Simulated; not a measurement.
# RbLuS2, r2SCAN: a self-consistent calculation at fixed positions

Program: an electronic-structure code (development build), plane waves with its own PAW datasets. The cell is a known structure type with other elements put in, then strained and with its atoms displaced. It was generated, and needn't be a real material.

## Input

Lengths are in Å, energies in eV and positions fractional. Keys for the starting density, mixing and convergence are left out.

```yaml
crystal:
  lattice:
    - [1.985436, 3.594564, 0.003676]
    - [-1.975985, 3.589108, -0.058823]
    - [-1.866018, 1.13692, 7.306347]
  atoms:
    - { symbol: Rb, position: [0.045779, 0.007256, 0.985036] }
    - { symbol: Lu, position: [0.48772, 0.979434, 0.53273] }
    - { symbol: S, position: [0.259268, 0.53541, 0.697291] }
    - { symbol: S, position: [0.693779, 0.5497, 0.314353] }
kpoints:
  mp_grid: { grid: [5, 5, 3], shift: [0.0, 0.0, 0.0] }
magnetization:
  spin_polarized: false
scf:
  occupations: { method: fermi_dirac, width: 0.0142 }
  lower_state_search: "off"
hamiltonian:
  pseudopotentials: { kind: paw }
  xc: r2scan
basis:
  ecutwfc: 500
```

## Result

- Free energy: -19840.9934 eV per cell, -4960.2483 eV per atom (its zero depends on the PAW datasets)
- Energy extrapolated to zero smearing: -19840.9934 eV per cell
- Valence electrons: 46
- k-points at the start of the run: 38
- Spin: not polarised

Electrons near each atom are the smooth valence density's integral over a sphere (radii in Å: Rb 1.40, Lu 1.40, S 1.32). The spheres may overlap, only waves up to 11 Å⁻¹ are summed, and the values aren't ionic charges.

| Atom | Electrons |
|---|---|
| Rb 1 | 7.51 |
| Lu 2 | 22.86 |
| S 3 | 5.53 |
| S 4 | 5.39 |

Long-wave Fourier components of the smooth valence density, as its integral over the cell times exp(-iG·r), in electrons:

| h k l | d, Å | Re | Im |
|---|---|---|---|
| 0 0 1 | 7.343 | -18.8 | 5.46 |
| 0 0 2 | 3.672 | 17.1 | -6.21 |
| 1 1 0 | 3.554 | -12.4 | -5.60 |
| 1 0 0 | 3.441 | -15.0 | -3.04 |
| 0 1 1 | 3.403 | -10.9 | 0.78 |
| 1 1 1 | 3.399 | 16.6 | -0.08 |
| 0 1 0 | 3.337 | 16.5 | 3.84 |
| 1 0 -1 | 3.293 | 16.5 | 2.33 |
| 1 1 -1 | 3.030 | 24.5 | 4.75 |
| 1 0 1 | 2.964 | 26.2 | -2.41 |
| 0 1 2 | 2.887 | 23.4 | -5.29 |
| 0 1 -1 | 2.770 | -10.3 | -6.27 |
| 1 1 2 | 2.763 | -9.86 | 2.26 |
| 1 0 -2 | 2.701 | -7.60 | -8.43 |

This state isn't known to be the ground state.
